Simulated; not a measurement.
# Nd2Cr2Si4, PBE: a self-consistent calculation at fixed positions

Program: an electronic-structure code (development build), plane waves with its own PAW datasets. The cell is a known structure type with other elements put in, at an estimated volume. It was generated, and needn't be a real material.

## Input

Lengths are in Å, energies in eV and positions fractional. Keys for the starting density, mixing and convergence are left out.

```yaml
crystal:
  lattice:
    - [4.10675561, 0.0, 0.0]
    - [2.05337781, -8.52010453, 0.0]
    - [0.0, 0.0, -4.03010603]
  atoms:
    - { symbol: Nd, position: [0.1035, 0.793, 0.75] }
    - { symbol: Nd, position: [0.8965, 0.207, 0.25] }
    - { symbol: Cr, position: [0.7503, 0.4994, 0.75] }
    - { symbol: Cr, position: [0.2497, 0.5006, 0.25] }
    - { symbol: Si, position: [0.461, 0.078, 0.75] }
    - { symbol: Si, position: [0.539, 0.922, 0.25] }
    - { symbol: Si, position: [0.319, 0.362, 0.75] }
    - { symbol: Si, position: [0.681, 0.638, 0.25] }
kpoints:
  mp_grid: { grid: [5, 2, 5], shift: [0.0, 0.5, 0.5] }
magnetization:
  spin_polarized: true
scf:
  occupations: { method: gaussian, width: 0.1217 }
hamiltonian:
  pseudopotentials: { kind: paw }
  xc: pbe
basis:
  ecutwfc: 420
```

## Result

- Free energy: -23964.3611 eV per cell, -2995.5451 eV per atom (its zero depends on the PAW datasets)
- Energy extrapolated to zero smearing: -23964.3334 eV per cell
- Valence electrons: 72
- k-points at the start of the run: 25 (the crystal's symmetry wasn't imposed)
- Spin: collinear
- Total spin moment of the cell: about 0.0 μB

Electrons near each atom are the smooth valence density's integral over a sphere (radii in Å: Nd 1.40, Cr 1.40, Si 1.40). The spheres may overlap, only waves up to 11 Å⁻¹ are summed, and the values aren't ionic charges. The spin moments are the program's own, from other spheres that don't overlap.

| Atom | Electrons | Spin moment, μB |
|---|---|---|
| Nd 1 | 11.60 | 3.13 |
| Nd 2 | 11.60 | -3.13 |
| Cr 3 | 13.73 | -1.57 |
| Cr 4 | 13.73 | 1.57 |
| Si 5 | 3.53 | 0.00 |
| Si 6 | 3.53 | 0.00 |
| Si 7 | 3.89 | 0.01 |
| Si 8 | 3.89 | -0.01 |

Long-wave Fourier components of the smooth valence density, as its integral over the cell times exp(-iG·r), in electrons:

| h k l | d, Å | Re | Im |
|---|---|---|---|
| 0 1 0 | 8.520 | -18.2 | 0.00 |
| 0 2 0 | 4.260 | 8.48 | 0.00 |
| 1 1 0 | 3.992 | 8.66 | 0.00 |
| 1 0 0 | 3.992 | 8.66 | 0.00 |
| 0 1 1 | 3.643 | -11.3 | 0.00 |
| 0 1 -1 | 3.643 | 11.3 | 0.00 |
| 1 2 0 | 3.328 | -4.85 | 0.00 |
| 1 -1 0 | 3.328 | -4.85 | 0.00 |
| 0 2 1 | 2.928 | -6.97 | 0.00 |
| 0 2 -1 | 2.928 | 6.97 | 0.00 |
| 0 3 0 | 2.840 | -25.1 | 0.00 |
| 1 1 1 | 2.836 | 8.61 | 0.00 |
| 1 1 -1 | 2.836 | -8.61 | 0.00 |
| 1 0 1 | 2.836 | -8.61 | 0.00 |

This state isn't known to be the ground state. An open f shell has many self-consistent states, and a run often ends in a higher one.
